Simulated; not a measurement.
# BaTiO3, a composed functional: a self-consistent calculation at fixed positions

Program: an electronic-structure code (development build), plane waves with its own PAW datasets. The cell is strained, with displaced atoms. It was generated, and needn't be a real material.

## Input

Lengths are in Å, energies in eV and positions fractional. Keys for the starting density, mixing and convergence are left out.

```yaml
crystal:
  lattice:
    - [4.079017, -0.023957, 0.009936]
    - [-0.013638, 4.063245, 0.017057]
    - [0.020194, 0.02723, 4.018558]
  atoms:
    - { symbol: Ba, position: [0.010357, 0.024878, 0.00764] }
    - { symbol: Ti, position: [0.488249, 0.454874, 0.486274], spin: 1.0 }
    - { symbol: O, position: [0.510727, 0.479123, 0.990001] }
    - { symbol: O, position: [0.030923, 0.513857, 0.529806] }
    - { symbol: O, position: [0.528984, 0.01006, 0.553165] }
kpoints:
  mp_grid: { grid: [3, 3, 3], shift: [0, 0, 0] }
magnetization:
  spin_polarized: true
scf:
  occupations: { method: cold, width: 0.1176 }
hamiltonian:
  pseudopotentials: { kind: paw }
  xc:
    exchange: pbe
    correlation: pbe
    exx: { coeff: 0.488, omega: 0.208 }
basis:
  ecutwfc: 420
```

## Result

The hybrid ran on the mesh above. Its free energy and density were then corrected to a 5×5×5 mesh, by adding the change that a PBE run showed between the two meshes.

- Free energy: -10167.0943 eV per cell, -2033.4189 eV per atom (its zero depends on the PAW datasets)
- Valence electrons: 40
- k-points at the start of the run: 14
- Spin: collinear, with every site's spin moment under 0.01 μB

Electrons near each atom are the smooth valence density's integral over a sphere (radii in Å: Ba 1.40, Ti 1.40, O 0.95). The spheres may overlap, only waves up to 11 Å⁻¹ are summed, and the values aren't ionic charges.

| Atom | Electrons |
|---|---|
| Ba 1 | 7.40 |
| Ti 2 | 11.59 |
| O 3 | 5.77 |
| O 4 | 5.77 |
| O 5 | 5.78 |

Long-wave Fourier components of the smooth valence density, as its integral over the cell times exp(-iG·r), in electrons:

| h k l | d, Å | Re | Im |
|---|---|---|---|
| 1 0 0 | 4.079 | -8.46 | -0.72 |
| 0 1 0 | 4.063 | -8.16 | -3.83 |
| 0 0 1 | 4.018 | -8.03 | 2.05 |
| 1 -1 0 | 2.892 | 5.33 | -1.01 |
| 1 0 1 | 2.873 | 5.10 | 0.24 |
| 0 1 1 | 2.873 | 5.21 | 1.51 |
| 1 1 0 | 2.865 | 5.27 | 4.36 |
| 1 0 -1 | 2.852 | 5.37 | 1.18 |
| 0 1 -1 | 2.841 | 5.36 | -0.02 |
| 1 -1 -1 | 2.350 | 7.47 | 2.05 |
| 1 1 1 | 2.347 | 6.86 | -6.25 |
| 1 -1 1 | 2.345 | 6.91 | -2.45 |
| 1 1 -1 | 2.319 | 7.41 | -1.87 |
| 2 0 0 | 2.039 | 14.7 | -2.19 |

This state isn't known to be the ground state.
